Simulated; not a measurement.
# Sc2S2, PBE: a self-consistent calculation at fixed positions

Program: an electronic-structure code (development build), plane waves with its own PAW datasets. The cell is strained, with displaced atoms. It was generated, and needn't be a real material.

## Input

Lengths are in Å, energies in eV and positions fractional. Keys for the starting density, mixing and convergence are left out.

```yaml
crystal:
  lattice:
    - [-2.566209, 5.139609, 2.574593]
    - [2.564756, 0.000145, 2.572851]
    - [2.567171, 2.57142, -0.00227]
  atoms:
    - { symbol: Sc, position: [0.269149, 0.75063, 0.498893] }
    - { symbol: Sc, position: [0.751941, 0.226485, 0.509078] }
    - { symbol: S, position: [0.998886, 0.988171, 0.989427] }
    - { symbol: S, position: [0.480608, 0.467279, 0.025247] }
kpoints:
  mp_grid: { grid: [3, 6, 6], shift: [0.5, 0.0, 0.0] }
magnetization:
  spin_polarized: false
scf:
  occupations: { method: fermi_dirac }
  lower_state_search: "off"
hamiltonian:
  pseudopotentials: { kind: paw }
  xc: pbe
basis:
  ecutwfc: 420
```

## Result

- Free energy: -6083.0855 eV per cell, -1520.7714 eV per atom (its zero depends on the PAW datasets)
- Energy extrapolated to zero smearing: -6083.0557 eV per cell
- Valence electrons: 34
- k-points at the start of the run: 56
- Spin: not polarised

Electrons near each atom are the smooth valence density's integral over a sphere (radii in Å: Sc 1.40, S 1.32). The spheres may overlap, only waves up to 11 Å⁻¹ are summed, and the values aren't ionic charges.

| Atom | Electrons |
|---|---|
| Sc 1 | 9.87 |
| Sc 2 | 9.72 |
| S 3 | 5.56 |
| S 4 | 5.65 |

Long-wave Fourier components of the smooth valence density, as its integral over the cell times exp(-iG·r), in electrons:

| h k l | d, Å | Re | Im |
|---|---|---|---|
| 1 0 0 | 5.936 | -0.97 | -0.50 |
| 0 1 0 | 3.103 | 1.06 | -0.28 |
| 1 0 1 | 3.102 | 0.29 | 0.31 |
| 0 1 1 | 3.096 | -0.60 | 0.22 |
| 0 0 1 | 2.970 | -7.38 | 0.07 |
| 2 0 0 | 2.968 | -7.24 | 2.38 |
| 1 1 1 | 2.967 | -7.36 | 1.11 |
| 1 -1 0 | 2.967 | -7.24 | 1.35 |
| 1 1 0 | 2.574 | 14.7 | 0.83 |
| 2 0 1 | 2.571 | 14.7 | -1.41 |
| 1 -1 -1 | 2.566 | 14.7 | -1.36 |
| 1 0 -1 | 2.361 | 0.93 | -0.58 |
| 2 1 1 | 2.360 | 1.58 | -0.34 |
| 2 -1 0 | 2.356 | 0.31 | -0.21 |

This state isn't known to be the ground state.
